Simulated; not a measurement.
# CNSiH3, a composed functional: a self-consistent calculation at fixed positions

Program: an electronic-structure code (development build), plane waves with its own PAW datasets. The system is an isolated atom, molecule or cluster in a periodic box.

## Input

Lengths are in Å, energies in eV and positions fractional. Keys for the starting density, mixing and convergence are left out.

```yaml
crystal:
  lattice:
    - [12.338455, 0.0, 0.0]
    - [0.0, 13.054226, 0.0]
    - [0.0, 0.0, 12.883563]
  atoms:
    - { symbol: C, position: [0.410489001, 0.450777244, 0.615942445], spin: 1.0 }
    - { symbol: "N", position: [0.449908261, 0.534149654, 0.577825067] }
    - { symbol: Si, position: [0.549133587, 0.521419975, 0.470165684], spin: 1.0 }
    - { symbol: H, position: [0.429574879, 0.378772783, 0.585873597] }
    - { symbol: H, position: [0.499373292, 0.478928119, 0.384057555] }
    - { symbol: H, position: [0.589510999, 0.621227217, 0.446170651] }
kpoints:
  mp_grid: { grid: [1, 1, 1], shift: [0, 0, 0] }
magnetization:
  spin_polarized: true
scf:
  occupations: { method: gaussian, width: 0.1056 }
hamiltonian:
  pseudopotentials: { kind: paw }
  xc:
    exchange: pbe
    correlation: pbe
    exx: [{ coeff: 0.199, omega: 0.705 }, { coeff: 0.039 }]
basis:
  ecutwfc: 420
```

## Result

- Free energy: -1314.0387 eV per cell, -219.0064 eV per atom (its zero depends on the PAW datasets)
- Valence electrons: 16
- k-points at the start of the run: 1
- Spin: collinear
- Total spin moment of the cell: about 2.0 μB

Electrons near each atom are the smooth valence density's integral over a sphere (radii in Å: C 1.06, N 1.02, Si 1.40, H 0.66). The spheres may overlap, only waves up to 11 Å⁻¹ are summed, and the values aren't ionic charges. The spin moments are the program's own, from other spheres that don't overlap.

| Atom | Electrons | Spin moment, μB |
|---|---|---|
| C 1 | 4.37 | 0.14 |
| N 2 | 5.18 | 0.08 |
| Si 3 | 3.91 | 0.06 |
| H 4 | 0.91 | 0.04 |
| H 5 | 0.78 | 0.02 |
| H 6 | 0.75 | 0.02 |

Long-wave Fourier components of the smooth valence density, as its integral over the cell times exp(-iG·r), in electrons:

| h k l | d, Å | Re | Im |
|---|---|---|---|
| 0 1 0 | 13.054 | -14.6 | 0.34 |
| 0 0 1 | 12.884 | -13.3 | 3.81 |
| 1 0 0 | 12.338 | -14.1 | -2.42 |
| 0 1 1 | 9.170 | 12.9 | -4.08 |
| 0 1 -1 | 9.170 | 11.3 | 2.96 |
| 1 1 0 | 8.967 | 11.8 | 1.93 |
| 1 -1 0 | 8.967 | 13.8 | 2.70 |
| 1 0 1 | 8.911 | 14.4 | -1.56 |
| 1 0 -1 | 8.911 | 9.10 | 4.89 |
| 1 1 1 | 7.360 | -12.8 | 1.68 |
| 1 1 -1 | 7.360 | -6.93 | -3.81 |
| 1 -1 1 | 7.360 | -13.3 | 1.04 |
| 1 -1 -1 | 7.360 | -9.70 | -5.37 |
| 0 2 0 | 6.527 | 10.9 | -0.56 |

This state isn't known to be the ground state.
